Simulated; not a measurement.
# B2S2O2, a composed functional: a self-consistent calculation at fixed positions

Program: an electronic-structure code (development build), plane waves with its own PAW datasets. The cell is a known structure type with other elements put in, at an estimated volume, with no exact symmetry. It was generated, and needn't be a real material.

## Input

Lengths are in Å, energies in eV and positions fractional. Keys for the starting density, mixing and convergence are left out.

```yaml
crystal:
  lattice:
    - [3.36704431, -0.00822021, 0.02380281]
    - [-0.00822021, 3.24860182, -0.05991773]
    - [0.04159068, -0.1046929, 5.77574082]
  atoms:
    - { symbol: B, position: [0.245117, 0.258587, 0.194864] }
    - { symbol: B, position: [0.754104, 0.770546, 0.835318] }
    - { symbol: S, position: [0.275494, 0.252986, 0.636116] }
    - { symbol: S, position: [0.756663, 0.750904, 0.363494] }
    - { symbol: O, position: [0.75892, 0.249836, 0.995136] }
    - { symbol: O, position: [0.218363, 0.754051, 0.029002] }
kpoints:
  mp_grid: { grid: [5, 6, 3], shift: [0.5, 0.0, 0.5] }
magnetization:
  spin_polarized: false
scf:
  occupations: { method: fermi_dirac, width: 0.0168 }
  lower_state_search: "off"
hamiltonian:
  pseudopotentials: { kind: paw }
  xc: { exchange: { rpw86: 0.56, pbe: 0.44 }, correlation: pbesol }
basis:
  ecutwfc: 420
```

## Result

- Free energy: -3273.9773 eV per cell, -545.6629 eV per atom (its zero depends on the PAW datasets)
- Energy extrapolated to zero smearing: -3273.9745 eV per cell
- Valence electrons: 30
- k-points at the start of the run: 46
- Spin: not polarised

Electrons near each atom are the smooth valence density's integral over a sphere (radii in Å: B 1.15, S 1.32, O 0.95). The spheres may overlap, only waves up to 11 Å⁻¹ are summed, and the values aren't ionic charges.

| Atom | Electrons |
|---|---|
| B 1 | 2.27 |
| B 2 | 2.30 |
| S 3 | 5.05 |
| S 4 | 5.08 |
| O 5 | 5.58 |
| O 6 | 5.57 |

Long-wave Fourier components of the smooth valence density, as its integral over the cell times exp(-iG·r), in electrons:

| h k l | d, Å | Re | Im |
|---|---|---|---|
| 0 0 1 | 5.772 | 6.63 | -1.01 |
| 1 0 0 | 3.367 | 0.90 | 0.13 |
| 0 1 0 | 3.247 | 0.17 | -0.03 |
| 1 0 1 | 2.926 | 2.03 | -0.20 |
| 1 0 -1 | 2.890 | 0.51 | 0.84 |
| 0 0 2 | 2.886 | 6.23 | -0.99 |
| 0 1 -1 | 2.875 | -2.34 | -0.01 |
| 0 1 1 | 2.787 | 2.61 | 0.21 |
| 1 -1 0 | 2.342 | -3.06 | -0.71 |
| 1 1 0 | 2.332 | 3.12 | 0.85 |
| 1 0 2 | 2.207 | -3.68 | 0.44 |
| 1 -1 1 | 2.199 | -7.75 | 0.07 |
| 0 1 -2 | 2.197 | 1.77 | -0.16 |
| 1 0 -2 | 2.176 | 5.24 | 0.36 |

This state isn't known to be the ground state.
